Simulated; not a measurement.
# C6Sc2Mo6, r2SCAN: a self-consistent calculation at fixed positions

Program: an electronic-structure code (development build), plane waves with its own PAW datasets. The cell is a known structure type with other elements put in, then strained and with its atoms displaced. It was generated, and needn't be a real material.

## Input

Lengths are in Å, energies in eV and positions fractional. Keys for the starting density, mixing and convergence are left out.

```yaml
crystal:
  lattice:
    - [3.470934, -0.003455, 0.022657]
    - [-1.738459, 3.003752, 0.000936]
    - [0.113292, 0.070813, 17.471397]
  atoms:
    - { symbol: C, position: [0.324355, 0.605485, 0.255757] }
    - { symbol: C, position: [0.716575, 0.316584, 0.750768] }
    - { symbol: C, position: [0.324566, 0.653283, 0.575347] }
    - { symbol: C, position: [0.720216, 0.382044, 0.081812] }
    - { symbol: C, position: [0.308181, 0.667016, 0.910795] }
    - { symbol: C, position: [0.66508, 0.373216, 0.412055] }
    - { symbol: Sc, position: [0.001704, 0.027694, 0.005895] }
    - { symbol: Sc, position: [0.994652, 0.03697, 0.497238] }
    - { symbol: Mo, position: [0.350961, 0.713485, 0.133085] }
    - { symbol: Mo, position: [0.682285, 0.399523, 0.638065] }
    - { symbol: Mo, position: [0.392834, 0.704415, 0.372239] }
    - { symbol: Mo, position: [0.63068, 0.246716, 0.874033] }
    - { symbol: Mo, position: [0.344779, 0.721141, 0.744505] }
    - { symbol: Mo, position: [0.739452, 0.345495, 0.254132] }
kpoints:
  mp_grid: { grid: [6, 6, 1], shift: [0.0, 0.0, 0.0] }
magnetization:
  spin_polarized: false
scf:
  occupations: { method: gaussian, width: 0.0831 }
  lower_state_search: "off"
hamiltonian:
  pseudopotentials: { kind: paw }
  xc: r2scan
basis:
  ecutwfc: 500
```

## Result

- Free energy: -35595.2963 eV per cell, -2542.5212 eV per atom (its zero depends on the PAW datasets)
- Energy extrapolated to zero smearing: -35595.2857 eV per cell
- Valence electrons: 130
- k-points at the start of the run: 20
- Spin: not polarised

Electrons near each atom are the smooth valence density's integral over a sphere (radii in Å: C 1.06, Sc 1.40, Mo 1.40). The spheres may overlap, only waves up to 11 Å⁻¹ are summed, and the values aren't ionic charges.

| Atom | Electrons |
|---|---|
| C 1 | 4.48 |
| C 2 | 4.51 |
| C 3 | 3.72 |
| C 4 | 3.82 |
| C 5 | 3.98 |
| C 6 | 3.94 |
| Sc 7 | 9.71 |
| Sc 8 | 9.70 |
| Mo 9 | 12.85 |
| Mo 10 | 12.93 |
| Mo 11 | 13.16 |
| Mo 12 | 13.12 |
| Mo 13 | 13.43 |
| Mo 14 | 13.36 |

Long-wave Fourier components of the smooth valence density, as its integral over the cell times exp(-iG·r), in electrons:

| h k l | d, Å | Re | Im |
|---|---|---|---|
| 0 0 1 | 17.470 | -0.62 | -0.53 |
| 0 0 2 | 8.735 | -9.58 | 0.36 |
| 0 0 3 | 5.823 | 2.81 | -2.17 |
| 0 0 4 | 4.367 | -3.75 | 2.88 |
| 0 0 5 | 3.494 | -5.24 | -1.94 |
| 1 -1 0 | 3.007 | -21.7 | 4.28 |
| 1 0 0 | 3.002 | -16.5 | 3.36 |
| 0 1 0 | 3.002 | -12.3 | 1.31 |
| 1 -1 1 | 2.967 | 3.64 | -1.88 |
| 1 0 1 | 2.966 | -2.82 | -3.36 |
| 0 1 1 | 2.963 | 10.6 | 0.01 |
| 1 -1 -1 | 2.960 | -13.0 | 0.47 |
| 0 1 -1 | 2.955 | -0.87 | -4.68 |
| 1 0 -1 | 2.951 | 3.97 | 0.91 |

This state isn't known to be the ground state.
